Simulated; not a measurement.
# Se6In4, PBE: a self-consistent calculation at fixed positions

Program: an electronic-structure code (development build), plane waves with its own PAW datasets. The cell is a known structure type with other elements put in, at an estimated volume. It was generated, and needn't be a real material.

## Input

Lengths are in Å, energies in eV and positions fractional. Keys for the starting density, mixing and convergence are left out.

```yaml
crystal:
  lattice:
    - [0.0, 7.220124, 0.0]
    - [6.265308, -3.610062, 0.0]
    - [4.05638, 0.0, -6.72435]
  atoms:
    - { symbol: Se, position: [0.75, 0.3334, 0.0] }
    - { symbol: Se, position: [0.5834, 0.3334, 0.5] }
    - { symbol: Se, position: [0.0833, 0.0, 0.0] }
    - { symbol: Se, position: [0.9167, 0.0, 0.5] }
    - { symbol: Se, position: [0.4166, 0.6666, 0.0] }
    - { symbol: Se, position: [0.25, 0.6666, 0.5] }
    - { symbol: In, position: [0.4583, 0.0832, 0.875] }
    - { symbol: In, position: [0.6249, 0.0832, 0.375] }
    - { symbol: In, position: [0.125, 0.4166, 0.875] }
    - { symbol: In, position: [0.2916, 0.4166, 0.375] }
kpoints:
  mp_grid: { grid: [3, 4, 3], shift: [0.0, 0.0, 0.0] }
magnetization:
  spin_polarized: false
scf:
  occupations: { method: methfessel_paxton, width: 0.2439 }
  lower_state_search: "off"
hamiltonian:
  pseudopotentials: { kind: paw }
  xc: pbe
basis:
  ecutwfc: 420
```

## Result

- Free energy: -55210.1514 eV per cell, -5521.0151 eV per atom (its zero depends on the PAW datasets)
- Energy extrapolated to zero smearing: -55210.1537 eV per cell
- Valence electrons: 148
- k-points at the start of the run: 19
- Spin: not polarised

Electrons near each atom are the smooth valence density's integral over a sphere (radii in Å: Se 1.40, In 1.40). The spheres may overlap, only waves up to 11 Å⁻¹ are summed, and the values aren't ionic charges.

| Atom | Electrons |
|---|---|
| Se 1 | 15.15 |
| Se 2 | 15.15 |
| Se 3 | 15.00 |
| Se 4 | 15.00 |
| Se 5 | 15.15 |
| Se 6 | 15.15 |
| In 7 | 11.61 |
| In 8 | 11.61 |
| In 9 | 11.61 |
| In 10 | 11.61 |

Long-wave Fourier components of the smooth valence density, as the integral over the cell of the density times exp(-iG·r), in electrons:

| h k l | d, Å | Re | Im |
|---|---|---|---|
| 1 0 0 | 5.990 | -13.1 | -13.4 |
| 1 -1 0 | 5.990 | -13.1 | 13.4 |
| 0 1 0 | 5.365 | 0.28 | -21.0 |
| 1 0 1 | 5.295 | 10.4 | -0.16 |
| 1 -1 -1 | 5.295 | -10.4 | -0.16 |
| 1 0 -1 | 3.943 | -0.01 | -9.08 |
| 1 -1 1 | 3.943 | 0.01 | -9.08 |
| 0 1 2 | 3.894 | 17.9 | -0.01 |
| 1 1 1 | 3.615 | -0.01 | -53.8 |
| 1 -2 -1 | 3.615 | 0.01 | -53.8 |
| 2 -1 0 | 3.610 | 53.8 | 0.00 |
| 1 0 2 | 3.377 | 9.86 | -9.99 |
| 1 -1 -2 | 3.377 | 9.86 | 9.99 |
| 0 0 2 | 3.362 | 70.1 | 33.0 |

This state isn't known to be the ground state.
